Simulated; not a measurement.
# IBi2O4, LDA: a self-consistent calculation at fixed positions

Program: an electronic-structure code (development build), plane waves with its own PAW datasets. The cell is a crystal's, with a point defect. It was generated, and needn't be a real material.

## Input

Lengths are in Å, energies in eV and positions fractional. Keys for the starting density, mixing and convergence are left out.

```yaml
crystal:
  lattice:
    - [3.990172, 0.190457, 0.120951]
    - [0.190457, 3.777727, 0.100775]
    - [0.296643, 0.24716, 9.777098]
  atoms:
    - { symbol: I, position: [0.991343, 0.046005, 0.498703] }
    - { symbol: Bi, position: [0.50668, 0.484015, 0.74744] }
    - { symbol: Bi, position: [0.502227, 0.467127, 0.261766] }
    - { symbol: O, position: [0.501179, 0.020309, 0.877535] }
    - { symbol: O, position: [0.903862, 0.535497, 0.879234] }
    - { symbol: O, position: [0.412907, 0.003272, 0.156095] }
    - { symbol: O, position: [0.043954, 0.478413, 0.128187] }
kpoints:
  mp_grid: { grid: [5, 5, 2], shift: [0.0, 0.5, 0.5] }
magnetization:
  spin_polarized: false
scf:
  occupations: { method: fermi_dirac, width: 0.02 }
  lower_state_search: "off"
hamiltonian:
  pseudopotentials: { kind: paw }
  xc: lda
basis:
  ecutwfc: 420
```

## Result

- Free energy: -33738.1316 eV per cell, -4819.7331 eV per atom (its zero depends on the PAW datasets)
- Energy extrapolated to zero smearing: -33738.1284 eV per cell
- Valence electrons: 71
- k-points at the start of the run: 25
- Spin: not polarised

Electrons near each atom are the smooth valence density's integral over a sphere (radii in Å: I 1.40, Bi 1.40, O 0.95). The spheres may overlap, only waves up to 11 Å⁻¹ are summed, and the values aren't ionic charges.

| Atom | Electrons |
|---|---|
| I 1 | 15.09 |
| Bi 2 | 12.75 |
| Bi 3 | 12.71 |
| O 4 | 5.37 |
| O 5 | 5.32 |
| O 6 | 5.42 |
| O 7 | 5.29 |

Long-wave Fourier components of the smooth valence density, as its integral over the cell times exp(-iG·r), in electrons:

| h k l | d, Å | Re | Im |
|---|---|---|---|
| 0 0 1 | 9.755 | -1.39 | -1.07 |
| 0 0 2 | 4.878 | -10.3 | 1.93 |
| 1 0 0 | 3.971 | -7.79 | 0.11 |
| 0 1 0 | 3.761 | -7.11 | -6.60 |
| 1 0 1 | 3.753 | -15.9 | -1.64 |
| 1 0 -1 | 3.607 | -5.15 | -0.26 |
| 0 1 1 | 3.567 | -12.5 | 2.52 |
| 0 1 -1 | 3.455 | -8.62 | 3.96 |
| 0 0 3 | 3.252 | -22.3 | 2.49 |
| 1 0 2 | 3.169 | 22.3 | -1.08 |
| 0 1 2 | 3.050 | 23.1 | -0.84 |
| 1 0 -2 | 2.997 | 32.7 | 3.44 |
| 0 1 -2 | 2.912 | 23.6 | -0.14 |
| 1 1 0 | 2.871 | 8.35 | -2.94 |

This state isn't known to be the ground state.
